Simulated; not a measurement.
# Sr2Ni3Br2O4, PBE: a self-consistent calculation at fixed positions

Program: an electronic-structure code (development build), plane waves with its own PAW datasets. The cell is a known structure type with other elements put in, at an estimated volume. It was generated, and needn't be a real material.

## Input

Lengths are in Å, energies in eV and positions fractional. Keys for the starting density, mixing and convergence are left out.

```yaml
crystal:
  lattice:
    - [0.0, 5.512066, 0.0]
    - [5.512066, 0.0, 0.0]
    - [2.756033, 2.756033, -6.353206]
  atoms:
    - { symbol: Sr, position: [0.362, 0.362, 0.276] }
    - { symbol: Sr, position: [0.638, 0.638, 0.724] }
    - { symbol: Ni, position: [0.5, 0.0, 0.0] }
    - { symbol: Ni, position: [0.0, 0.5, 0.0] }
    - { symbol: Ni, position: [0.0, 0.0, 0.0] }
    - { symbol: Br, position: [0.75, 0.25, 0.5] }
    - { symbol: Br, position: [0.25, 0.75, 0.5] }
    - { symbol: O, position: [0.25, 0.25, 0.0] }
    - { symbol: O, position: [0.25, 0.75, 0.0] }
    - { symbol: O, position: [0.75, 0.75, 0.0] }
    - { symbol: O, position: [0.75, 0.25, 0.0] }
kpoints:
  mp_grid: { grid: [4, 4, 3], shift: [0.5, 0.5, 0.5] }
magnetization:
  spin_polarized: false
scf:
  occupations: { method: fermi_dirac }
  lower_state_search: "off"
hamiltonian:
  pseudopotentials: { kind: paw }
  xc: pbe
basis:
  ecutwfc: 420
```

## Result

- Free energy: -32449.5857 eV per cell, -2949.9623 eV per atom (its zero depends on the PAW datasets)
- Energy extrapolated to zero smearing: -32449.4464 eV per cell
- Valence electrons: 112
- k-points at the start of the run: 16
- Spin: not polarised

Electrons near each atom are the smooth valence density's integral over a sphere (radii in Å: Sr 1.40, Ni 1.38, Br 1.40, O 0.95). The spheres may overlap, only waves up to 11 Å⁻¹ are summed, and the values aren't ionic charges.

| Atom | Electrons |
|---|---|
| Sr 1 | 8.08 |
| Sr 2 | 8.08 |
| Ni 3 | 18.00 |
| Ni 4 | 18.00 |
| Ni 5 | 17.99 |
| Br 6 | 6.15 |
| Br 7 | 6.15 |
| O 8 | 5.67 |
| O 9 | 5.67 |
| O 10 | 5.67 |
| O 11 | 5.67 |

Long-wave Fourier components of the smooth valence density, as its integral over the cell times exp(-iG·r), in electrons:

| h k l | d, Å | Re | Im |
|---|---|---|---|
| 0 0 1 | 6.353 | 58.6 | 0.00 |
| 0 1 0 | 5.057 | 6.73 | 0.00 |
| 0 1 1 | 5.057 | 6.73 | 0.00 |
| 1 0 0 | 5.057 | 6.73 | 0.00 |
| 1 0 1 | 5.057 | 6.73 | 0.00 |
| 1 1 1 | 3.898 | -11.4 | 0.00 |
| 1 -1 0 | 3.898 | -11.4 | 0.00 |
| 0 1 2 | 3.358 | 23.1 | 0.00 |
| 0 1 -1 | 3.358 | 23.1 | 0.00 |
| 1 0 2 | 3.358 | 23.1 | 0.00 |
| 1 0 -1 | 3.358 | 23.1 | 0.00 |
| 1 1 0 | 3.322 | -8.90 | 0.00 |
| 1 1 2 | 3.322 | -8.90 | 0.00 |
| 1 -1 1 | 3.322 | -8.90 | 0.00 |

This state isn't known to be the ground state.
